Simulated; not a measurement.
# Tm3SiMn3Ga2, a composed functional: a self-consistent calculation at fixed positions

Program: an electronic-structure code (development build), plane waves with its own PAW datasets. The cell is strained, with displaced atoms. It was generated, and needn't be a real material.

## Input

Lengths are in Å, energies in eV and positions fractional. Keys for the starting density, mixing and convergence are left out.

```yaml
crystal:
  lattice:
    - [3.406099, 5.957987, 0.032599]
    - [-3.86852, 6.224966, 0.035425]
    - [-0.001722, 0.02393, 4.177554]
  atoms:
    - { symbol: Tm, position: [0.566196, 0.440702, 0.505836] }
    - { symbol: Tm, position: [0.441091, 0.993931, 0.517052] }
    - { symbol: Tm, position: [0.986257, 0.577055, 0.488057] }
    - { symbol: Si, position: [0.008205, 0.010056, 0.492281] }
    - { symbol: Mn, position: [0.272, 0.748072, 0.991413] }
    - { symbol: Mn, position: [0.764952, 0.977988, 0.005143] }
    - { symbol: Mn, position: [0.987265, 0.256603, 0.995308] }
    - { symbol: Ga, position: [0.347446, 0.323609, 0.009033] }
    - { symbol: Ga, position: [0.674018, 0.655609, 0.009912] }
kpoints:
  mp_grid: { grid: [3, 3, 4], shift: [0.5, 0.5, 0.5] }
magnetization:
  spin_polarized: false
scf:
  occupations: { method: cold, width: 0.0112 }
  lower_state_search: "off"
hamiltonian:
  pseudopotentials: { kind: paw }
  xc: { exchange: rpw86, correlation: pbe }
basis:
  ecutwfc: 420
```

## Result

- Free energy: -58980.3043 eV per cell, -6553.3671 eV per atom (its zero depends on the PAW datasets)
- Energy extrapolated to zero smearing: -58980.3041 eV per cell
- Valence electrons: 144
- k-points at the start of the run: 18
- Spin: not polarised

Electrons near each atom are the smooth valence density's integral over a sphere (radii in Å: Tm 1.40, Si 1.40, Mn 1.40, Ga 1.40). The spheres may overlap, only waves up to 11 Å⁻¹ are summed, and the values aren't ionic charges.

| Atom | Electrons |
|---|---|
| Tm 1 | 20.89 |
| Tm 2 | 20.89 |
| Tm 3 | 20.88 |
| Si 4 | 3.12 |
| Mn 5 | 14.20 |
| Mn 6 | 14.18 |
| Mn 7 | 14.19 |
| Ga 8 | 12.08 |
| Ga 9 | 12.29 |

Long-wave Fourier components of the smooth valence density, as its integral over the cell times exp(-iG·r), in electrons:

| h k l | d, Å | Re | Im |
|---|---|---|---|
| 0 1 0 | 6.448 | -13.0 | 3.84 |
| 1 1 0 | 6.079 | -12.1 | -3.14 |
| 1 0 0 | 6.038 | -13.7 | 4.47 |
| 0 0 1 | 4.177 | 0.78 | 0.52 |
| 1 2 0 | 3.656 | -11.8 | -2.69 |
| 1 -1 0 | 3.630 | -7.44 | -5.54 |
| 0 1 1 | 3.516 | 13.7 | 1.17 |
| 0 1 -1 | 3.496 | 12.6 | -3.86 |
| 1 1 1 | 3.461 | 16.3 | 0.92 |
| 1 0 1 | 3.444 | 15.0 | -3.26 |
| 2 1 0 | 3.431 | -11.2 | 1.51 |
| 1 0 -1 | 3.426 | 11.9 | 2.34 |
| 1 1 -1 | 3.425 | 12.4 | -1.59 |
| 0 2 0 | 3.224 | 18.5 | 1.04 |

This state isn't known to be the ground state.
